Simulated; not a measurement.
# BeSe, B3LYP5: a self-consistent calculation at fixed positions

Program: an electronic-structure code (development build), plane waves with its own PAW datasets. The cell is a known structure type with other elements put in, at an estimated volume. It was generated, and needn't be a real material.

## Input

Lengths are in Å, energies in eV and positions fractional. Keys for the starting density, mixing and convergence are left out.

```yaml
crystal:
  lattice:
    - [0.0, 2.578487, 2.578487]
    - [2.578487, 0.0, 2.578487]
    - [2.578487, 2.578487, 0.0]
  atoms:
    - { symbol: Be, position: [0.0, 0.0, 0.0] }
    - { symbol: Se, position: [0.25, 0.25, 0.25] }
kpoints:
  mp_grid: { grid: [4, 4, 4], shift: [0, 0, 0] }
magnetization:
  spin_polarized: false
scf:
  occupations: { method: fermi_dirac }
hamiltonian:
  pseudopotentials: { kind: paw }
  xc: b3lyp5
basis:
  ecutwfc: 420
```

## Result

The hybrid ran on the mesh above. Its free energy and density were then corrected to a 6×6×6 mesh, by adding the change that a BLYP run showed between the two meshes.

- Free energy: -5570.4630 eV per cell, -2785.2315 eV per atom (its zero depends on the PAW datasets)
- Valence electrons: 18
- k-points at the start of the run: 8
- Spin: not polarised

Electrons near each atom are the smooth valence density's integral over a sphere (radii in Å: Be 1.31, Se 1.40). The spheres may overlap, only waves up to 11 Å⁻¹ are summed, and the values aren't ionic charges.

| Atom | Electrons |
|---|---|
| Be 1 | 2.12 |
| Se 2 | 15.29 |

Long-wave Fourier components of the smooth valence density, as its integral over the cell times exp(-iG·r), in electrons:

| h k l | d, Å | Re | Im |
|---|---|---|---|
| 0 0 1 | 2.977 | 0.54 | -10.9 |
| 0 1 0 | 2.977 | 0.54 | -10.9 |
| 1 0 0 | 2.977 | 0.54 | -10.9 |
| 1 1 1 | 2.977 | 0.54 | 10.9 |
| 0 1 1 | 2.579 | -9.49 | 0.00 |
| 1 0 1 | 2.579 | -9.49 | 0.00 |
| 1 1 0 | 2.579 | -9.49 | 0.00 |
| 0 1 -1 | 1.823 | 7.04 | 0.00 |
| 1 0 -1 | 1.823 | 7.04 | 0.00 |
| 1 1 2 | 1.823 | 7.04 | 0.00 |
| 1 2 1 | 1.823 | 7.04 | 0.00 |
| 1 -1 0 | 1.823 | 7.04 | 0.00 |
| 2 1 1 | 1.823 | 7.04 | 0.00 |
| 0 1 2 | 1.555 | -0.11 | 5.81 |

This state isn't known to be the ground state.
